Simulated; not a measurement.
# Pt2Si2La, r2SCAN: a self-consistent calculation at fixed positions

Program: an electronic-structure code (development build), plane waves with its own PAW datasets. The cell is a known structure type with other elements put in, then strained and with its atoms displaced. It was generated, and needn't be a real material.

## Input

Lengths are in Å, energies in eV and positions fractional. Keys for the starting density, mixing and convergence are left out.

```yaml
crystal:
  lattice:
    - [-0.000127, 4.170365, 0.009359]
    - [4.160962, -0.000127, 0.001338]
    - [2.078828, 2.073999, -4.949091]
  atoms:
    - { symbol: Pt, position: [0.777126, 0.233039, 0.492325] }
    - { symbol: Pt, position: [0.230004, 0.74587, 0.482563] }
    - { symbol: Si, position: [0.440535, 0.397135, 0.199426] }
    - { symbol: Si, position: [0.584131, 0.60557, 0.756839] }
    - { symbol: La, position: [0.009649, 0.016488, 0.98364] }
kpoints:
  mp_grid: { grid: [5, 5, 4], shift: [0.0, 0.5, 0.5] }
magnetization:
  spin_polarized: false
scf:
  occupations: { method: cold, width: 0.256 }
  lower_state_search: "off"
hamiltonian:
  pseudopotentials: { kind: paw }
  xc: r2scan
basis:
  ecutwfc: 500
```

## Result

- Free energy: -32621.2406 eV per cell, -6524.2481 eV per atom (its zero depends on the PAW datasets)
- Energy extrapolated to zero smearing: -32621.2396 eV per cell
- Valence electrons: 55
- k-points at the start of the run: 50
- Spin: not polarised

Electrons near each atom are the smooth valence density's integral over a sphere (radii in Å: Pt 1.40, Si 1.40, La 1.40). The spheres may overlap, only waves up to 11 Å⁻¹ are summed, and the values aren't ionic charges.

| Atom | Electrons |
|---|---|
| Pt 1 | 17.25 |
| Pt 2 | 17.25 |
| Si 3 | 3.83 |
| Si 4 | 3.93 |
| La 5 | 8.32 |

Long-wave Fourier components of the smooth valence density, as its integral over the cell times exp(-iG·r), in electrons:

| h k l | d, Å | Re | Im |
|---|---|---|---|
| 0 0 1 | 4.954 | -21.3 | -1.45 |
| 1 0 0 | 3.850 | 6.23 | -0.17 |
| 1 0 1 | 3.838 | -1.16 | -0.15 |
| 0 1 0 | 3.837 | 3.78 | -0.51 |
| 0 1 1 | 3.836 | 2.72 | -0.41 |
| 1 -1 0 | 2.946 | -15.2 | 1.90 |
| 1 1 1 | 2.946 | -15.3 | -2.75 |
| 1 0 -1 | 2.595 | 1.03 | -0.32 |
| 0 1 -1 | 2.588 | 2.06 | -0.66 |
| 0 1 2 | 2.586 | 3.11 | 0.36 |
| 1 0 2 | 2.584 | 7.50 | 1.10 |
| 1 1 0 | 2.536 | 21.4 | 0.30 |
| 1 -1 -1 | 2.535 | 21.0 | -3.27 |
| 1 -1 1 | 2.529 | 20.4 | 0.23 |

This state isn't known to be the ground state.
